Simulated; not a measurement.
# N2Br2H8, a composed functional: a self-consistent calculation at fixed positions

Program: an electronic-structure code (development build), plane waves with its own PAW datasets. The cell is disordered. It was generated, and needn't be a real material.

## Input

Lengths are in Å, energies in eV and positions fractional. Keys for the starting density, mixing and convergence are left out.

```yaml
crystal:
  lattice:
    - [3.674592, 3.53294, -0.032337]
    - [-4.91333, 1.797063, 0.778994]
    - [0.778101, 0.152875, 5.904628]
  atoms:
    - { symbol: "N", position: [0.39512, 0.439309, 0.895546] }
    - { symbol: "N", position: [0.161201, 0.788072, 0.909079] }
    - { symbol: Br, position: [0.24067, 0.021627, 0.324545] }
    - { symbol: Br, position: [0.949989, 0.381715, 0.596533] }
    - { symbol: H, position: [0.794525, 0.19333, 0.21426] }
    - { symbol: H, position: [0.825761, 0.79121, 0.739101] }
    - { symbol: H, position: [0.551063, 0.796589, 0.44357] }
    - { symbol: H, position: [0.845393, 0.554738, 0.185024] }
    - { symbol: H, position: [0.587475, 0.497546, 0.420037] }
    - { symbol: H, position: [0.981631, 0.078629, 0.924802] }
    - { symbol: H, position: [0.752515, 0.85396, 0.159963] }
    - { symbol: H, position: [0.554179, 0.895969, 0.715149] }
kpoints:
  mp_grid: { grid: [4, 4, 3], shift: [0.0, 0.5, 0.5] }
magnetization:
  spin_polarized: false
scf:
  occupations: { method: fermi_dirac }
  lower_state_search: "off"
hamiltonian:
  pseudopotentials: { kind: paw }
  xc: { exchange: { pbe: 0.51, slater: 0.49 }, correlation: pbesol }
basis:
  ecutwfc: 420
```

## Result

- Free energy: -6309.4686 eV per cell, -525.7891 eV per atom (its zero depends on the PAW datasets)
- Energy extrapolated to zero smearing: -6309.3486 eV per cell
- Valence electrons: 32
- k-points at the start of the run: 24
- Spin: not polarised

Electrons near each atom are the smooth valence density's integral over a sphere (radii in Å: N 1.02, Br 1.40, H 0.66). The spheres may overlap, only waves up to 11 Å⁻¹ are summed, and the values aren't ionic charges.

| Atom | Electrons |
|---|---|
| N 1 | 4.03 |
| N 2 | 4.08 |
| Br 3 | 5.80 |
| Br 4 | 5.77 |
| H 5 | 0.40 |
| H 6 | 0.38 |
| H 7 | 0.42 |
| H 8 | 0.39 |
| H 9 | 0.41 |
| H 10 | 0.38 |
| H 11 | 0.40 |
| H 12 | 0.39 |

Long-wave Fourier components of the smooth valence density, as its integral over the cell times exp(-iG·r), in electrons:

| h k l | d, Å | Re | Im |
|---|---|---|---|
| 0 0 1 | 5.901 | 0.24 | 2.37 |
| 0 1 0 | 4.744 | -0.76 | 0.27 |
| 1 0 0 | 4.549 | 3.25 | -5.58 |
| 1 -1 0 | 4.391 | -0.81 | -2.98 |
| 0 1 1 | 3.868 | -1.28 | -2.03 |
| 1 0 1 | 3.861 | -1.93 | -2.41 |
| 1 -1 1 | 3.605 | -0.47 | -2.41 |
| 0 1 -1 | 3.547 | 0.07 | 8.52 |
| 1 -1 -1 | 3.446 | 6.31 | 0.17 |
| 1 0 -1 | 3.390 | -1.81 | -4.25 |
| 0 0 2 | 2.950 | 0.40 | 5.34 |
| 1 1 0 | 2.735 | 2.37 | -1.47 |
| 1 0 2 | 2.642 | 7.04 | -3.92 |
| 1 -2 0 | 2.633 | -3.31 | -1.42 |

This state isn't known to be the ground state.
